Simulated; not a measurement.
# C, revPBE: a self-consistent calculation at fixed positions

Program: an electronic-structure code (development build), plane waves with its own PAW datasets. The cell is a known structure type with other elements put in, at an estimated volume. It was generated, and needn't be a real material.

## Input

Lengths are in Å, energies in eV and positions fractional. Keys for the starting density, mixing and convergence are left out.

```yaml
crystal:
  lattice:
    - [0.0, 1.618103, 1.618103]
    - [1.618103, 0.0, 1.618103]
    - [1.618103, 1.618103, 0.0]
  atoms:
    - { symbol: C, position: [0.0, 0.0, 0.0] }
kpoints:
  mp_grid: { grid: [9, 9, 9], shift: [0.0, 0.0, 0.0] }
magnetization:
  spin_polarized: false
scf:
  occupations: { method: tetrahedron }
  lower_state_search: "off"
hamiltonian:
  pseudopotentials: { kind: paw }
  xc: revpbe
basis:
  ecutwfc: 420
```

## Result

- Free energy: -247.2950 eV per cell, -247.2950 eV per atom (its zero depends on the PAW datasets)
- Valence electrons: 4
- k-points at the start of the run: 35
- Spin: not polarised

Electrons near each atom are the smooth valence density's integral over a sphere (radii in Å: C 1.06). The spheres may overlap, only waves up to 11 Å⁻¹ are summed, and the values aren't ionic charges.

| Atom | Electrons |
|---|---|
| C 1 | 3.16 |

Long-wave Fourier components of the smooth valence density, as its integral over the cell times exp(-iG·r), in electrons:

| h k l | d, Å | Re | Im |
|---|---|---|---|
| 0 0 1 | 1.868 | 0.87 | 0.00 |
| 0 1 0 | 1.868 | 0.87 | 0.00 |
| 1 0 0 | 1.868 | 0.87 | 0.00 |
| 1 1 1 | 1.868 | 0.87 | 0.00 |
| 0 1 1 | 1.618 | 0.53 | 0.00 |
| 1 0 1 | 1.618 | 0.53 | 0.00 |
| 1 1 0 | 1.618 | 0.53 | 0.00 |
| 0 1 -1 | 1.144 | 0.08 | 0.00 |
| 1 0 -1 | 1.144 | 0.08 | 0.00 |
| 1 1 2 | 1.144 | 0.08 | 0.00 |
| 1 2 1 | 1.144 | 0.08 | 0.00 |
| 1 -1 0 | 1.144 | 0.08 | 0.00 |
| 2 1 1 | 1.144 | 0.08 | 0.00 |
| 0 2 2 | 0.809 | -0.03 | 0.00 |

This state isn't known to be the ground state.
